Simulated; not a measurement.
# V8Cl16, a composed functional: a self-consistent calculation at fixed positions

Program: an electronic-structure code (development build), plane waves with its own PAW datasets. The cell is disordered. It was generated, and needn't be a real material.

## Input

Lengths are in Å, energies in eV and positions fractional. Keys for the starting density, mixing and convergence are left out.

```yaml
crystal:
  lattice:
    - [7.625786, 0.638669, -1.295209]
    - [1.012423, 8.071242, 0.289612]
    - [0.225117, 0.870924, 9.671685]
  atoms:
    - { symbol: V, position: [0.625491, 0.495659, 0.530165] }
    - { symbol: V, position: [0.059746, 0.994726, 0.550356] }
    - { symbol: V, position: [0.649177, 0.727801, 0.198151] }
    - { symbol: V, position: [0.688186, 0.479986, 0.891984] }
    - { symbol: V, position: [0.232025, 0.376533, 0.667552] }
    - { symbol: V, position: [0.64016, 0.933485, 0.574612] }
    - { symbol: V, position: [0.180196, 0.065787, 0.911191] }
    - { symbol: V, position: [0.997741, 0.695951, 0.804401] }
    - { symbol: Cl, position: [0.534432, 0.85099, 0.886105] }
    - { symbol: Cl, position: [0.352906, 0.701471, 0.707055] }
    - { symbol: Cl, position: [0.310503, 0.187413, 0.426088] }
    - { symbol: Cl, position: [0.165534, 0.371096, 0.177402] }
    - { symbol: Cl, position: [0.924573, 0.425637, 0.36041] }
    - { symbol: Cl, position: [0.36573, 0.82078, 0.37726] }
    - { symbol: Cl, position: [0.218663, 0.552346, 0.380668] }
    - { symbol: Cl, position: [0.609415, 0.297094, 0.160356] }
    - { symbol: Cl, position: [0.963733, 0.155199, 0.244121] }
    - { symbol: Cl, position: [0.843528, 0.046519, 0.015028] }
    - { symbol: Cl, position: [0.327356, 0.446554, 0.962856] }
    - { symbol: Cl, position: [0.522193, 0.175932, 0.894149] }
    - { symbol: Cl, position: [0.274841, 0.675761, 0.13042] }
    - { symbol: Cl, position: [0.815503, 0.173288, 0.728426] }
    - { symbol: Cl, position: [0.003286, 0.828561, 0.240576] }
    - { symbol: Cl, position: [0.931544, 0.6821, 0.492586] }
kpoints:
  mp_grid: { grid: [3, 3, 2], shift: [0.5, 0.5, 0.5] }
magnetization:
  spin_polarized: false
scf:
  occupations: { method: fermi_dirac }
  lower_state_search: "off"
hamiltonian:
  pseudopotentials: { kind: paw }
  xc: { exchange: b88, correlation: lda }
basis:
  ecutwfc: 420
```

## Result

- Free energy: -41140.0408 eV per cell, -1714.1684 eV per atom (its zero depends on the PAW datasets)
- Energy extrapolated to zero smearing: -41139.0756 eV per cell
- Valence electrons: 216
- k-points at the start of the run: 9
- Spin: not polarised

Electrons near each atom are the smooth valence density's integral over a sphere (radii in Å: V 1.40, Cl 1.28). The spheres may overlap, only waves up to 11 Å⁻¹ are summed, and the values aren't ionic charges.

| Atom | Electrons |
|---|---|
| V 1 | 11.40 |
| V 2 | 11.40 |
| V 3 | 11.36 |
| V 4 | 11.40 |
| V 5 | 11.42 |
| V 6 | 11.42 |
| V 7 | 11.40 |
| V 8 | 11.45 |
| Cl 9 | 6.18 |
| Cl 10 | 6.18 |
| Cl 11 | 6.15 |
| Cl 12 | 6.15 |
| Cl 13 | 6.17 |
| Cl 14 | 6.16 |
| Cl 15 | 6.21 |
| Cl 16 | 6.15 |
| Cl 17 | 6.12 |
| Cl 18 | 6.18 |
| Cl 19 | 6.14 |
| Cl 20 | 6.19 |
| Cl 21 | 6.17 |
| Cl 22 | 6.15 |
| Cl 23 | 6.17 |
| Cl 24 | 6.17 |

Long-wave Fourier components of the smooth valence density, as the integral over the cell of the density times exp(-iG·r), in electrons:

| h k l | d, Å | Re | Im |
|---|---|---|---|
| 0 0 1 | 9.501 | -6.87 | 11.7 |
| 0 1 0 | 7.878 | -8.14 | 9.34 |
| 1 0 0 | 7.503 | 4.49 | -3.67 |
| 0 1 1 | 6.601 | 5.24 | -3.57 |
| 1 0 -1 | 6.429 | -8.47 | 6.57 |
| 1 1 0 | 6.146 | 5.79 | -0.85 |
| 0 1 -1 | 5.640 | -4.53 | -12.7 |
| 1 0 1 | 5.464 | -6.75 | -1.64 |
| 1 1 -1 | 5.189 | 15.7 | 0.89 |
| 1 1 1 | 5.133 | -0.32 | 0.95 |
| 1 -1 0 | 4.921 | 21.1 | 2.94 |
| 1 -1 -1 | 4.796 | -12.3 | -5.00 |
| 0 0 2 | 4.751 | 2.75 | 5.23 |
| 0 1 2 | 4.388 | 12.7 | -11.9 |

This state isn't known to be the ground state.
